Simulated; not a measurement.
# Cu2Eu2O4, r2SCAN: a self-consistent calculation at fixed positions

Program: an electronic-structure code (development build), plane waves with its own PAW datasets. The cell matches entry 9008173 of the Crystallography Open Database, at 1.003 times its volume per atom.

## Input

Lengths are in Å, energies in eV and positions fractional. Keys for the starting density, mixing and convergence are left out.

```yaml
crystal:
  lattice:
    - [1.81685025, 1.04895824, 5.69580052]
    - [-1.81685025, 1.04895824, 5.69580052]
    - [0.0, -4.19583298, 11.39160105]
  atoms:
    - { symbol: Cu, position: [0.0, 0.0, 0.0], spin: 1.0 }
    - { symbol: Cu, position: [0.0, 0.0, 0.5], spin: 1.0 }
    - { symbol: Eu, position: [0.5, 0.5, 0.25], spin: -7.0 }
    - { symbol: Eu, position: [0.5, 0.5, 0.75], spin: -7.0 }
    - { symbol: O, position: [0.108, 0.108, 0.054] }
    - { symbol: O, position: [0.108, 0.108, 0.554] }
    - { symbol: O, position: [0.892, 0.892, 0.446] }
    - { symbol: O, position: [0.892, 0.892, 0.946] }
kpoints:
  mp_grid: { grid: [6, 6, 3], shift: [0.0, 0.0, 0.5] }
magnetization:
  spin_polarized: true
scf:
  occupations: { method: fermi_dirac, width: 0.0647 }
  lower_state_search: "off"
hamiltonian:
  pseudopotentials: { kind: paw }
  xc: r2scan
basis:
  ecutwfc: 500
```

## Result

- Free energy: -33104.1129 eV per cell, -4138.0141 eV per atom (its zero depends on the PAW datasets)
- Energy extrapolated to zero smearing: -33104.0991 eV per cell
- Valence electrons: 96
- k-points at the start of the run: 34
- Spin: collinear
- Total spin moment of the cell: about -12.0 μB

Electrons near each atom are the smooth valence density's integral over a sphere (radii in Å: Cu 1.40, Eu 1.40, O 0.95). The spheres may overlap, only waves up to 11 Å⁻¹ are summed, and the values aren't ionic charges. The spin moments are the program's own, from other spheres that don't overlap.

| Atom | Electrons | Spin moment, μB |
|---|---|---|
| Cu 1 | 18.91 | 0.07 |
| Cu 2 | 18.91 | 0.07 |
| Eu 3 | 14.80 | -6.02 |
| Eu 4 | 14.80 | -6.02 |
| O 5 | 5.75 | 0.08 |
| O 6 | 5.75 | 0.08 |
| O 7 | 5.75 | 0.08 |
| O 8 | 5.75 | 0.08 |

Long-wave Fourier components of the smooth valence density, as its integral over the cell times exp(-iG·r), in electrons:

| h k l | d, Å | Re | Im |
|---|---|---|---|
| 1 1 2 | 5.696 | -3.26 | 0.00 |
| 1 0 0 | 3.095 | 24.2 | 0.00 |
| 0 1 0 | 3.095 | 24.2 | 0.00 |
| 0 0 2 | 3.095 | 24.2 | 0.00 |
| 1 0 2 | 2.953 | 51.6 | 0.00 |
| 0 1 2 | 2.953 | 51.6 | 0.00 |
| 1 1 0 | 2.953 | 51.6 | 0.00 |
| 2 2 4 | 2.848 | 36.5 | 0.00 |
| 2 1 2 | 2.534 | 28.5 | 0.00 |
| 1 2 2 | 2.534 | 28.5 | 0.00 |
| 1 1 4 | 2.534 | 28.5 | 0.00 |
| 2 1 4 | 2.315 | -3.48 | 0.00 |
| 1 2 4 | 2.315 | -3.48 | 0.00 |
| 2 2 2 | 2.315 | -3.48 | 0.00 |

This state isn't known to be the ground state.
